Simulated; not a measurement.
# Sn4, r2SCAN: a self-consistent calculation at fixed positions

Program: an electronic-structure code (development build), plane waves with its own PAW datasets. The cell is a slab in vacuum. It was generated, and needn't be a real material.

## Input

Lengths are in Å, energies in eV and positions fractional. Keys for the starting density, mixing and convergence are left out.

```yaml
crystal:
  lattice:
    - [4.522574, 0.0, 0.0]
    - [0.574638, 4.47961, 0.0]
    - [0.0, 0.0, 14.901366]
  atoms:
    - { symbol: Sn, position: [0.086836, 0.089325, 0.065607] }
    - { symbol: Sn, position: [0.299731, 0.327114, 0.256933] }
    - { symbol: Sn, position: [0.644806, 0.658341, 0.116062] }
    - { symbol: Sn, position: [0.875089, 0.86869, 0.313628] }
kpoints:
  mp_grid: { grid: [4, 4, 1], shift: [0.0, 0.5, 0.0] }
magnetization:
  spin_polarized: false
scf:
  occupations: { method: methfessel_paxton, width: 0.0533 }
  lower_state_search: "off"
hamiltonian:
  pseudopotentials: { kind: paw }
  xc: r2scan
basis:
  ecutwfc: 500
```

## Result

- Free energy: -24152.6668 eV per cell, -6038.1667 eV per atom (its zero depends on the PAW datasets)
- Energy extrapolated to zero smearing: -24152.6667 eV per cell
- Valence electrons: 56
- k-points at the start of the run: 8
- Spin: not polarised

Electrons near each atom are the smooth valence density's integral over a sphere (radii in Å: Sn 1.40). The spheres may overlap, only waves up to 11 Å⁻¹ are summed, and the values aren't ionic charges.

| Atom | Electrons |
|---|---|
| Sn 1 | 12.07 |
| Sn 2 | 12.12 |
| Sn 3 | 12.12 |
| Sn 4 | 12.06 |

Long-wave Fourier components of the smooth valence density, as its integral over the cell times exp(-iG·r), in electrons:

| h k l | d, Å | Re | Im |
|---|---|---|---|
| 0 0 1 | 14.901 | 16.7 | -40.7 |
| 0 0 2 | 7.451 | -11.4 | -11.6 |
| 0 0 3 | 4.967 | 9.02 | -4.51 |
| 1 0 0 | 4.486 | 6.77 | 0.27 |
| 0 1 0 | 4.480 | 5.42 | 1.63 |
| 1 0 1 | 4.295 | 0.82 | -4.06 |
| 1 0 -1 | 4.295 | 0.49 | 1.66 |
| 0 1 1 | 4.290 | 2.69 | -2.48 |
| 0 1 -1 | 4.290 | -0.11 | 0.29 |
| 1 0 2 | 3.843 | 3.01 | 6.43 |
| 1 0 -2 | 3.843 | 3.36 | -2.62 |
| 0 1 2 | 3.839 | 4.89 | 4.58 |
| 0 1 -2 | 3.839 | 4.96 | -2.55 |
| 0 0 4 | 3.725 | -0.93 | -23.0 |

This state isn't known to be the ground state.
